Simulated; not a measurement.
# F6CrCs2, PBE: a self-consistent calculation at fixed positions

Program: an electronic-structure code (development build), plane waves with its own PAW datasets. The cell is strained, with displaced atoms. It was generated, and needn't be a real material.

## Input

Lengths are in Å, energies in eV and positions fractional. Keys for the starting density, mixing and convergence are left out.

```yaml
crystal:
  lattice:
    - [0.041437, 4.474773, 4.452231]
    - [4.552864, 0.015741, 4.477927]
    - [4.50118, 4.448785, 0.067426]
  atoms:
    - { symbol: F, position: [0.819079, 0.179466, 0.219198] }
    - { symbol: F, position: [0.184879, 0.812857, 0.202117] }
    - { symbol: F, position: [0.208539, 0.783743, 0.856954] }
    - { symbol: F, position: [0.815362, 0.24077, 0.778153] }
    - { symbol: F, position: [0.172682, 0.205743, 0.813545] }
    - { symbol: F, position: [0.830458, 0.81482, 0.15355] }
    - { symbol: Cr, position: [0.991538, 0.977969, 0.048793] }
    - { symbol: Cs, position: [0.230739, 0.268856, 0.254902] }
    - { symbol: Cs, position: [0.70488, 0.746387, 0.761587] }
kpoints:
  mp_grid: { grid: [4, 4, 4], shift: [0.0, 0.0, 0.5] }
magnetization:
  spin_polarized: false
scf:
  occupations: { method: fermi_dirac }
  lower_state_search: "off"
hamiltonian:
  pseudopotentials: { kind: paw }
  xc: pbe
basis:
  ecutwfc: 420
```

## Result

- Free energy: -19572.3606 eV per cell, -2174.7067 eV per atom (its zero depends on the PAW datasets)
- Energy extrapolated to zero smearing: -19572.1949 eV per cell
- Valence electrons: 74
- k-points at the start of the run: 32
- Spin: not polarised

Electrons near each atom are the smooth valence density's integral over a sphere (radii in Å: F 0.96, Cr 1.40, Cs 1.40). The spheres may overlap, only waves up to 11 Å⁻¹ are summed, and the values aren't ionic charges.

| Atom | Electrons |
|---|---|
| F 1 | 6.81 |
| F 2 | 6.94 |
| F 3 | 6.80 |
| F 4 | 6.70 |
| F 5 | 6.74 |
| F 6 | 7.02 |
| Cr 7 | 18.65 |
| Cs 8 | 6.70 |
| Cs 9 | 6.71 |

Long-wave Fourier components of the smooth valence density, as its integral over the cell times exp(-iG·r), in electrons:

| h k l | d, Å | Re | Im |
|---|---|---|---|
| 1 1 1 | 5.202 | 28.0 | -2.72 |
| 0 1 0 | 5.177 | 22.1 | 1.07 |
| 1 0 0 | 5.138 | 26.5 | -0.06 |
| 0 0 1 | 5.098 | 25.9 | -3.61 |
| 0 1 1 | 4.506 | 16.4 | -0.54 |
| 1 0 1 | 4.454 | 14.9 | -7.82 |
| 1 1 0 | 4.431 | 17.3 | -0.65 |
| 1 2 1 | 3.192 | 9.75 | -1.38 |
| 1 -1 0 | 3.171 | 9.38 | 1.73 |
| 1 1 2 | 3.164 | 10.6 | 1.62 |
| 2 1 1 | 3.156 | 11.3 | -1.29 |
| 1 0 -1 | 3.127 | 12.2 | 3.63 |
| 0 1 -1 | 3.126 | 8.33 | 11.5 |
| 1 2 2 | 2.726 | 4.43 | -0.08 |

This state isn't known to be the ground state.
